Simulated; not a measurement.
# YRbS2, r2SCAN: a self-consistent calculation at fixed positions

Program: an electronic-structure code (development build), plane waves with its own PAW datasets. The cell matches entry 2105804 of the Crystallography Open Database, at 1.027 times its volume per atom.

## Input

Lengths are in Å, energies in eV and positions fractional. Keys for the starting density, mixing and convergence are left out.

```yaml
crystal:
  lattice:
    - [4.080422, 0.0, 0.0]
    - [-2.040211, 3.533756, 0.0]
    - [-2.040211, 1.177919, 7.67667]
  atoms:
    - { symbol: "Y", position: [0.5, 0.5, 0.5] }
    - { symbol: Rb, position: [0.0, 0.0, 0.0] }
    - { symbol: S, position: [0.2309, 0.7691, 0.6927] }
    - { symbol: S, position: [0.7691, 0.2309, 0.3073] }
kpoints:
  mp_grid: { grid: [5, 5, 3], shift: [0.5, 0.5, 0.5] }
magnetization:
  spin_polarized: false
scf:
  occupations: { method: fermi_dirac }
  lower_state_search: "off"
hamiltonian:
  pseudopotentials: { kind: paw }
  xc: r2scan
basis:
  ecutwfc: 500
```

## Result

- Free energy: -8958.0155 eV per cell, -2239.5039 eV per atom (its zero depends on the PAW datasets)
- Energy extrapolated to zero smearing: -8958.0155 eV per cell
- Valence electrons: 32
- k-points at the start of the run: 24
- Spin: not polarised

Electrons near each atom are the smooth valence density's integral over a sphere (radii in Å: Y 1.40, Rb 1.40, S 1.32). The spheres may overlap, only waves up to 11 Å⁻¹ are summed, and the values aren't ionic charges.

| Atom | Electrons |
|---|---|
| Y 1 | 8.75 |
| Rb 2 | 7.48 |
| S 3 | 5.41 |
| S 4 | 5.41 |

Long-wave Fourier components of the smooth valence density, as its integral over the cell times exp(-iG·r), in electrons:

| h k l | d, Å | Re | Im |
|---|---|---|---|
| 0 0 1 | 7.677 | -5.57 | 0.00 |
| 0 0 2 | 3.838 | 6.21 | 0.00 |
| 1 0 0 | 3.493 | -0.23 | 0.00 |
| 1 -1 -1 | 3.493 | -0.23 | 0.00 |
| 0 1 0 | 3.493 | -0.23 | 0.00 |
| 1 0 -1 | 3.378 | 4.34 | 0.00 |
| 1 -1 0 | 3.378 | 4.34 | 0.00 |
| 0 1 1 | 3.378 | 4.34 | 0.00 |
| 0 1 -1 | 3.012 | 14.3 | 0.00 |
| 1 0 1 | 3.012 | 14.3 | 0.00 |
| 1 -1 -2 | 3.012 | 14.3 | 0.00 |
| 0 1 2 | 2.804 | 1.66 | 0.00 |
| 1 0 -2 | 2.804 | 1.66 | 0.00 |
| 1 -1 1 | 2.804 | 1.66 | 0.00 |

This state isn't known to be the ground state.
